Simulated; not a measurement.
# As8Pa4, a composed functional: a self-consistent calculation at fixed positions

Program: an electronic-structure code (development build), plane waves with its own PAW datasets. The cell is a known structure type with other elements put in, at an estimated volume, with no exact symmetry. It was generated, and needn't be a real material.

## Input

Lengths are in Å, energies in eV and positions fractional. Keys for the starting density, mixing and convergence are left out.

```yaml
crystal:
  lattice:
    - [8.06084304, 0.1671769, -0.22595437]
    - [0.08358845, 4.04134158, -0.08390973]
    - [-0.23139307, -0.17185857, 8.05302485]
  atoms:
    - { symbol: As, position: [0.999894, 0.467079, 0.326309] }
    - { symbol: As, position: [0.475864, 0.529778, 0.354888] }
    - { symbol: As, position: [0.250959, 0.062676, 0.658224] }
    - { symbol: As, position: [0.738504, 0.017749, 0.690562] }
    - { symbol: As, position: [0.008787, 0.023272, 0.002329] }
    - { symbol: As, position: [0.499986, 0.009077, 0.005091] }
    - { symbol: As, position: [0.244245, 0.526419, 0.011475] }
    - { symbol: As, position: [0.756635, 0.505502, 0.995662] }
    - { symbol: Pa, position: [0.022602, 0.518312, 0.743175] }
    - { symbol: Pa, position: [0.492297, 0.460635, 0.724207] }
    - { symbol: Pa, position: [0.245857, 0.011169, 0.271872] }
    - { symbol: Pa, position: [0.791659, 0.00647, 0.273469] }
kpoints:
  mp_grid: { grid: [3, 5, 3], shift: [0.5, 0.5, 0.5] }
magnetization:
  spin_polarized: false
scf:
  occupations: { method: fermi_dirac }
  lower_state_search: "off"
hamiltonian:
  pseudopotentials: { kind: paw }
  xc:
    exchange: { pbe: { weight: 1.0, kappa: 0.886, mu: 0.1402 } }
    correlation: pbe
basis:
  ecutwfc: 420
```

## Result

- Free energy: -92481.4534 eV per cell, -7706.7878 eV per atom (its zero depends on the PAW datasets)
- Energy extrapolated to zero smearing: -92481.3047 eV per cell
- Valence electrons: 172
- k-points at the start of the run: 23
- Spin: not polarised

Electrons near each atom are the smooth valence density's integral over a sphere (radii in Å: As 1.40, Pa 1.40). The spheres may overlap, only waves up to 11 Å⁻¹ are summed, and the values aren't ionic charges.

| Atom | Electrons |
|---|---|
| As 1 | 14.49 |
| As 2 | 14.16 |
| As 3 | 14.40 |
| As 4 | 14.20 |
| As 5 | 14.28 |
| As 6 | 14.01 |
| As 7 | 14.24 |
| As 8 | 14.08 |
| Pa 9 | 9.79 |
| Pa 10 | 9.82 |
| Pa 11 | 9.85 |
| Pa 12 | 9.77 |

Long-wave Fourier components of the smooth valence density, as its integral over the cell times exp(-iG·r), in electrons:

| h k l | d, Å | Re | Im |
|---|---|---|---|
| 1 0 0 | 8.046 | 3.16 | -5.44 |
| 0 0 1 | 8.039 | 22.8 | 0.07 |
| 1 0 -1 | 5.851 | 6.76 | 7.90 |
| 1 0 1 | 5.535 | 1.41 | -1.78 |
| 0 1 0 | 4.036 | -0.26 | -7.92 |
| 2 0 0 | 4.023 | 0.26 | 2.71 |
| 0 0 2 | 4.019 | -3.93 | 1.25 |
| 2 0 -1 | 3.680 | -9.29 | 11.4 |
| 1 0 -2 | 3.678 | -0.81 | -3.78 |
| 0 1 -1 | 3.667 | -3.05 | -9.98 |
| 1 1 0 | 3.667 | -1.77 | -0.33 |
| 1 -1 0 | 3.552 | 1.32 | 5.57 |
| 0 1 1 | 3.550 | 6.26 | 16.3 |
| 2 0 1 | 3.520 | 6.66 | -18.1 |

This state isn't known to be the ground state.
